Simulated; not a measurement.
# RuSF, a composed functional: a self-consistent calculation at fixed positions

Program: an electronic-structure code (development build), plane waves with its own PAW datasets. The system is an isolated atom, molecule or cluster in a periodic box.

## Input

Lengths are in Å, energies in eV and positions fractional. Keys for the starting density, mixing and convergence are left out.

```yaml
crystal:
  lattice:
    - [13.978353, 0.0, 0.0]
    - [0.0, 13.978353, 0.0]
    - [0.0, 0.0, 13.978353]
  atoms:
    - { symbol: Ru, position: [0.5, 0.5, 0.5] }
    - { symbol: S, position: [0.5, 0.5, 0.661284002] }
    - { symbol: F, position: [0.5, 0.5, 0.368174739] }
kpoints:
  mp_grid: { grid: [1, 1, 1], shift: [0.0, 0.0, 0.0] }
magnetization:
  spin_polarized: false
scf:
  occupations: { method: fermi_dirac, width: 0.0477 }
  lower_state_search: "off"
hamiltonian:
  pseudopotentials: { kind: paw }
  xc: { exchange: r2scan, correlation: pbesol }
basis:
  ecutwfc: 500
```

## Result

- Free energy: -7612.3892 eV per cell, -2537.4631 eV per atom (its zero depends on the PAW datasets)
- Energy extrapolated to zero smearing: -7612.3558 eV per cell
- Valence electrons: 29
- k-points at the start of the run: 1
- Spin: not polarised

Electrons near each atom are the smooth valence density's integral over a sphere (radii in Å: Ru 1.40, S 1.32, F 0.96). The spheres may overlap, only waves up to 11 Å⁻¹ are summed, and the values aren't ionic charges.

| Atom | Electrons |
|---|---|
| Ru 1 | 14.96 |
| S 2 | 5.11 |
| F 3 | 6.72 |

Long-wave Fourier components of the smooth valence density, as its integral over the cell times exp(-iG·r), in electrons:

| h k l | d, Å | Re | Im |
|---|---|---|---|
| 0 0 1 | 13.978 | -23.2 | -0.22 |
| 0 1 0 | 13.978 | -28.2 | 0.00 |
| 1 0 0 | 13.978 | -28.2 | 0.00 |
| 0 1 1 | 9.884 | 22.6 | 0.35 |
| 0 1 -1 | 9.884 | 22.6 | -0.35 |
| 1 0 1 | 9.884 | 22.6 | 0.35 |
| 1 0 -1 | 9.884 | 22.6 | -0.35 |
| 1 1 0 | 9.884 | 27.5 | 0.00 |
| 1 -1 0 | 9.884 | 27.5 | 0.00 |
| 1 1 1 | 8.070 | -22.1 | -0.48 |
| 1 1 -1 | 8.070 | -22.1 | 0.48 |
| 1 -1 1 | 8.070 | -22.1 | -0.48 |
| 1 -1 -1 | 8.070 | -22.1 | 0.48 |
| 0 0 2 | 6.989 | 11.3 | 1.97 |

This state isn't known to be the ground state.
